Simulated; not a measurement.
# C2V6I2, a composed functional: a self-consistent calculation at fixed positions

Program: an electronic-structure code (development build), plane waves with its own PAW datasets. The cell is a known structure type with other elements put in, at an estimated volume. It was generated, and needn't be a real material.

## Input

Lengths are in Å, energies in eV and positions fractional. Keys for the starting density, mixing and convergence are left out.

```yaml
crystal:
  lattice:
    - [3.475781, 0.0, 0.0]
    - [1.737891, -5.633699, 0.0]
    - [0.0, 0.0, -8.555]
  atoms:
    - { symbol: C, position: [0.5, 0.0, 0.0] }
    - { symbol: C, position: [0.5, 0.0, 0.5] }
    - { symbol: V, position: [0.1283, 0.7434, 0.948] }
    - { symbol: V, position: [0.8717, 0.2566, 0.448] }
    - { symbol: V, position: [0.8717, 0.2566, 0.052] }
    - { symbol: V, position: [0.1283, 0.7434, 0.552] }
    - { symbol: I, position: [0.756, 0.488, 0.75] }
    - { symbol: I, position: [0.244, 0.512, 0.25] }
    - { symbol: V, position: [0.452, 0.096, 0.75] }
    - { symbol: V, position: [0.548, 0.904, 0.25] }
kpoints:
  mp_grid: { grid: [5, 3, 2], shift: [0.0, 0.5, 0.5] }
magnetization:
  spin_polarized: false
scf:
  occupations: { method: fermi_dirac }
  lower_state_search: "off"
hamiltonian:
  pseudopotentials: { kind: paw }
  xc: { exchange: r2scan, correlation: pbesol }
basis:
  ecutwfc: 500
```

## Result

- Free energy: -33098.9123 eV per cell, -3309.8912 eV per atom (its zero depends on the PAW datasets)
- Energy extrapolated to zero smearing: -33098.6686 eV per cell
- Valence electrons: 120
- k-points at the start of the run: 8
- Spin: not polarised

Electrons near each atom are the smooth valence density's integral over a sphere (radii in Å: C 1.06, V 1.40, I 1.40). The spheres may overlap, only waves up to 11 Å⁻¹ are summed, and the values aren't ionic charges.

| Atom | Electrons |
|---|---|
| C 1 | 3.68 |
| C 2 | 3.68 |
| V 3 | 11.95 |
| V 4 | 11.95 |
| V 5 | 11.95 |
| V 6 | 11.95 |
| I 7 | 15.29 |
| I 8 | 15.29 |
| V 9 | 12.00 |
| V 10 | 12.00 |

Long-wave Fourier components of the smooth valence density, as its integral over the cell times exp(-iG·r), in electrons:

| h k l | d, Å | Re | Im |
|---|---|---|---|
| 0 1 0 | 5.634 | -4.62 | 0.00 |
| 0 1 1 | 4.705 | 0.37 | 0.00 |
| 0 1 -1 | 4.705 | -0.37 | 0.00 |
| 0 0 2 | 4.277 | -7.26 | 0.00 |
| 0 1 2 | 3.407 | 11.4 | 0.00 |
| 0 1 -2 | 3.407 | 11.4 | 0.00 |
| 1 0 0 | 3.321 | 3.29 | 0.00 |
| 1 1 0 | 3.321 | 3.29 | 0.00 |
| 1 0 1 | 3.096 | -7.66 | 0.00 |
| 1 0 -1 | 3.096 | 7.66 | 0.00 |
| 1 1 1 | 3.096 | 7.66 | 0.00 |
| 1 1 -1 | 3.096 | -7.66 | 0.00 |
| 0 2 0 | 2.817 | -2.59 | 0.00 |
| 0 2 1 | 2.675 | 12.1 | 0.00 |

This state isn't known to be the ground state.
